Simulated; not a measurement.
# Cu4Ge2Zr3, a composed functional +U: a self-consistent calculation at fixed positions

Program: an electronic-structure code (development build), plane waves with its own PAW datasets. The cell is a known structure type with other elements put in, at an estimated volume. It was generated, and needn't be a real material.

## Input

Lengths are in Å, energies in eV and positions fractional. Keys for the starting density, mixing and convergence are left out.

```yaml
crystal:
  lattice:
    - [3.185637, 5.517681, 0.0]
    - [-3.185637, 5.517681, 0.0]
    - [0.0, 0.0, 3.979547]
  atoms:
    - { symbol: Cu, position: [0.0, 0.0, 0.5] }
    - { symbol: Cu, position: [0.249, 0.751, 0.0] }
    - { symbol: Cu, position: [0.751, 0.0, 0.0] }
    - { symbol: Cu, position: [0.0, 0.249, 0.0] }
    - { symbol: Ge, position: [0.3333, 0.3334, 0.0] }
    - { symbol: Ge, position: [0.6667, 0.6666, 0.0] }
    - { symbol: Zr, position: [0.58, 0.42, 0.5] }
    - { symbol: Zr, position: [0.42, 0.0, 0.5] }
    - { symbol: Zr, position: [0.0, 0.58, 0.5] }
kpoints:
  mp_grid: { grid: [3, 3, 5], shift: [0.0, 0.0, 0.0] }
magnetization:
  spin_polarized: false
scf:
  occupations: { method: fermi_dirac }
  lower_state_search: "off"
hamiltonian:
  pseudopotentials: { kind: paw }
  xc: { exchange: r2scan, correlation: pbesol }
  hubbard:
    projectors: all-electron-ortho-atomic
    sites: [{ species: Cu, l: d, u_eff: 1.98 }]
basis:
  ecutwfc: 500
```

## Result

- Free energy: -47769.5123 eV per cell, -5307.7236 eV per atom (its zero depends on the PAW datasets)
- Energy extrapolated to zero smearing: -47769.4621 eV per cell
- Valence electrons: 140
- k-points at the start of the run: 12
- Spin: not polarised

Electrons near each atom are the smooth valence density's integral over a sphere (radii in Å: Cu 1.40, Ge 1.40, Zr 1.40). The spheres may overlap, only waves up to 11 Å⁻¹ are summed, and the values aren't ionic charges.

| Atom | Electrons |
|---|---|
| Cu 1 | 18.97 |
| Cu 2 | 18.84 |
| Cu 3 | 18.84 |
| Cu 4 | 18.84 |
| Ge 5 | 13.57 |
| Ge 6 | 13.57 |
| Zr 7 | 10.01 |
| Zr 8 | 10.01 |
| Zr 9 | 10.01 |

Eigenvalues of the Hubbard occupation matrices (for one spin):

- Cu 1 3d: 0.97 0.97 0.98 0.98 0.98
- Cu 2 3d: 0.97 0.97 0.97 0.97 0.98
- Cu 3 3d: 0.97 0.97 0.97 0.97 0.98
- Cu 4 3d: 0.97 0.97 0.97 0.97 0.98

Long-wave Fourier components of the smooth valence density, as its integral over the cell times exp(-iG·r), in electrons:

| h k l | d, Å | Re | Im |
|---|---|---|---|
| 0 1 0 | 5.518 | 15.7 | 0.00 |
| 1 0 0 | 5.518 | 15.7 | 0.00 |
| 1 1 0 | 5.518 | 15.7 | 0.00 |
| 0 0 1 | 3.979 | 31.4 | 0.00 |
| 0 1 1 | 3.228 | -5.15 | 0.00 |
| 0 1 -1 | 3.228 | -5.15 | 0.00 |
| 1 0 1 | 3.228 | -5.14 | 0.00 |
| 1 0 -1 | 3.228 | -5.14 | 0.00 |
| 1 1 1 | 3.228 | -5.14 | 0.00 |
| 1 1 -1 | 3.228 | -5.14 | 0.00 |
| 1 2 0 | 3.186 | 12.7 | 18.6 |
| 1 -1 0 | 3.186 | 12.7 | 18.6 |
| 2 1 0 | 3.186 | 12.7 | -18.6 |
| 0 2 0 | 2.759 | 1.63 | 0.00 |

This state isn't known to be the ground state.
